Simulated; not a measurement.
# SrCu6P5, a composed functional: a self-consistent calculation at fixed positions

Program: an electronic-structure code (development build), plane waves with its own PAW datasets. The cell is a crystal's, with a point defect. It was generated, and needn't be a real material.

## Input

Lengths are in Å, energies in eV and positions fractional. Keys for the starting density, mixing and convergence are left out.

```yaml
crystal:
  lattice:
    - [0.000297, 4.038246, 0.012597]
    - [4.001933, 0.000297, 0.05458]
    - [1.837691, 1.981552, -12.089543]
  atoms:
    - { symbol: Sr, position: [0.652603, 0.643063, 0.70362] }
    - { symbol: Cu, position: [0.05726, 0.549068, 0.896153] }
    - { symbol: Cu, position: [0.557851, 0.056778, 0.895613] }
    - { symbol: Cu, position: [0.95144, 0.443708, 0.097788] }
    - { symbol: Cu, position: [0.442231, 0.948967, 0.101886] }
    - { symbol: Cu, position: [0.738184, 0.257892, 0.498751] }
    - { symbol: Cu, position: [0.246113, 0.74119, 0.50072] }
    - { symbol: P, position: [0.499942, 0.498211, 0.999264] }
    - { symbol: P, position: [0.103039, 0.10716, 0.78915] }
    - { symbol: P, position: [0.88992, 0.893229, 0.207993] }
    - { symbol: P, position: [0.205254, 0.198195, 0.604385] }
    - { symbol: P, position: [0.801394, 0.804019, 0.395968] }
kpoints:
  mp_grid: { grid: [5, 5, 2], shift: [0.0, 0.0, 0.0] }
magnetization:
  spin_polarized: false
scf:
  occupations: { method: fermi_dirac, width: 0.028 }
  lower_state_search: "off"
hamiltonian:
  pseudopotentials: { kind: paw }
  xc:
    exchange: { pbe: { weight: 1.0, kappa: 0.986, mu: 0.169 } }
    correlation: pbe
total_charge: -1
basis:
  ecutwfc: 420
```

## Result

- Free energy: -46872.0716 eV per cell, -3906.0060 eV per atom (its zero depends on the PAW datasets)
- Energy extrapolated to zero smearing: -46872.0671 eV per cell
- Valence electrons: 150
- k-points at the start of the run: 26
- Spin: not polarised

Electrons near each atom are the smooth valence density's integral over a sphere (radii in Å: Sr 1.40, Cu 1.40, P 1.39). The spheres may overlap, only waves up to 11 Å⁻¹ are summed, and the values aren't ionic charges.

| Atom | Electrons |
|---|---|
| Sr 1 | 8.29 |
| Cu 2 | 18.86 |
| Cu 3 | 18.86 |
| Cu 4 | 18.77 |
| Cu 5 | 18.76 |
| Cu 6 | 18.75 |
| Cu 7 | 18.74 |
| P 8 | 4.98 |
| P 9 | 4.91 |
| P 10 | 4.63 |
| P 11 | 4.86 |
| P 12 | 4.65 |

Long-wave Fourier components of the smooth valence density, as its integral over the cell times exp(-iG·r), in electrons:

| h k l | d, Å | Re | Im |
|---|---|---|---|
| 0 0 1 | 12.120 | 19.4 | 9.75 |
| 0 0 2 | 6.060 | 47.8 | -3.76 |
| 0 0 3 | 4.040 | -48.9 | -5.12 |
| 1 0 0 | 3.987 | -0.82 | 4.21 |
| 1 0 1 | 3.979 | 0.58 | -5.16 |
| 0 1 0 | 3.965 | -2.27 | 3.47 |
| 0 1 1 | 3.930 | 1.31 | -6.58 |
| 0 1 -1 | 3.625 | -2.06 | 1.61 |
| 1 0 -1 | 3.621 | -1.33 | 1.16 |
| 1 0 2 | 3.603 | -4.40 | -2.20 |
| 0 1 2 | 3.547 | -4.61 | -2.91 |
| 0 1 -2 | 3.128 | -4.46 | -4.64 |
| 1 0 -2 | 3.112 | -0.31 | -4.80 |
| 1 0 3 | 3.093 | 0.23 | 4.44 |

This state isn't known to be the ground state.
